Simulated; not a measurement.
# Al2N6Ti8, PBE: a self-consistent calculation at fixed positions

Program: an electronic-structure code (development build), plane waves with its own PAW datasets. The cell is strained, with displaced atoms. It was generated, and needn't be a real material.

## Input

Lengths are in Å, energies in eV and positions fractional. Keys for the starting density, mixing and convergence are left out.

```yaml
crystal:
  lattice:
    - [1.601155, 2.641648, -0.063607]
    - [-1.508038, 2.587887, -0.011952]
    - [-0.404049, -0.341233, 23.55959]
  atoms:
    - { symbol: Al, position: [0.351402, 0.366143, 0.245084] }
    - { symbol: Al, position: [0.639292, 0.682069, 0.748227] }
    - { symbol: "N", position: [0.931369, 0.990248, 0.997247] }
    - { symbol: "N", position: [0.979084, 0.005369, 0.487501] }
    - { symbol: Ti, position: [0.003834, 0.970623, 0.152667] }
    - { symbol: Ti, position: [0.967548, 0.981224, 0.662824] }
    - { symbol: Ti, position: [0.980092, 0.994496, 0.348144] }
    - { symbol: Ti, position: [0.015713, 0.997462, 0.851] }
    - { symbol: Ti, position: [0.3245, 0.33839, 0.057383] }
    - { symbol: Ti, position: [0.638051, 0.682056, 0.547589] }
    - { symbol: Ti, position: [0.295561, 0.326964, 0.4434] }
    - { symbol: Ti, position: [0.636416, 0.636645, 0.940457] }
    - { symbol: "N", position: [0.715846, 0.666706, 0.108314] }
    - { symbol: "N", position: [0.351823, 0.289156, 0.60952] }
    - { symbol: "N", position: [0.746215, 0.611621, 0.391864] }
    - { symbol: "N", position: [0.392989, 0.265707, 0.898677] }
kpoints:
  mp_grid: { grid: [7, 7, 1], shift: [0.0, 0.0, 0.5] }
magnetization:
  spin_polarized: false
scf:
  occupations: { method: fermi_dirac }
  lower_state_search: "off"
hamiltonian:
  pseudopotentials: { kind: paw }
  xc: pbe
basis:
  ecutwfc: 420
```

## Result

- Free energy: -23395.9845 eV per cell, -1462.2490 eV per atom (its zero depends on the PAW datasets)
- Energy extrapolated to zero smearing: -23395.8870 eV per cell
- Valence electrons: 132
- k-points at the start of the run: 25
- Spin: not polarised

Electrons near each atom are the smooth valence density's integral over a sphere (radii in Å: Al 1.40, N 1.02, Ti 1.40). The spheres may overlap, only waves up to 11 Å⁻¹ are summed, and the values aren't ionic charges.

| Atom | Electrons |
|---|---|
| Al 1 | 2.07 |
| Al 2 | 2.16 |
| N 3 | 4.87 |
| N 4 | 5.00 |
| Ti 5 | 11.60 |
| Ti 6 | 11.17 |
| Ti 7 | 11.50 |
| Ti 8 | 11.34 |
| Ti 9 | 11.32 |
| Ti 10 | 11.05 |
| Ti 11 | 11.92 |
| Ti 12 | 11.91 |
| N 13 | 5.10 |
| N 14 | 4.85 |
| N 15 | 5.14 |
| N 16 | 5.19 |

Long-wave Fourier components of the smooth valence density, as its integral over the cell times exp(-iG·r), in electrons:

| h k l | d, Å | Re | Im |
|---|---|---|---|
| 0 0 1 | 23.543 | 0.72 | -0.63 |
| 0 0 2 | 11.771 | 27.5 | 2.65 |
| 0 0 3 | 7.848 | -1.05 | -3.03 |
| 0 0 4 | 5.886 | -26.4 | 6.29 |
| 0 0 5 | 4.708 | -7.25 | 0.21 |
| 0 0 6 | 3.924 | 8.93 | -3.14 |
| 0 0 7 | 3.363 | -1.39 | 1.86 |
| 0 0 8 | 2.943 | -8.08 | -1.78 |
| 1 0 0 | 2.712 | 13.5 | 2.61 |
| 1 0 -1 | 2.707 | -0.10 | 3.39 |
| 1 0 1 | 2.680 | -3.35 | -3.65 |
| 1 0 -2 | 2.668 | -14.5 | -1.48 |
| 0 1 0 | 2.631 | 13.4 | 0.59 |
| 0 1 1 | 2.619 | -1.37 | 1.79 |

This state isn't known to be the ground state.
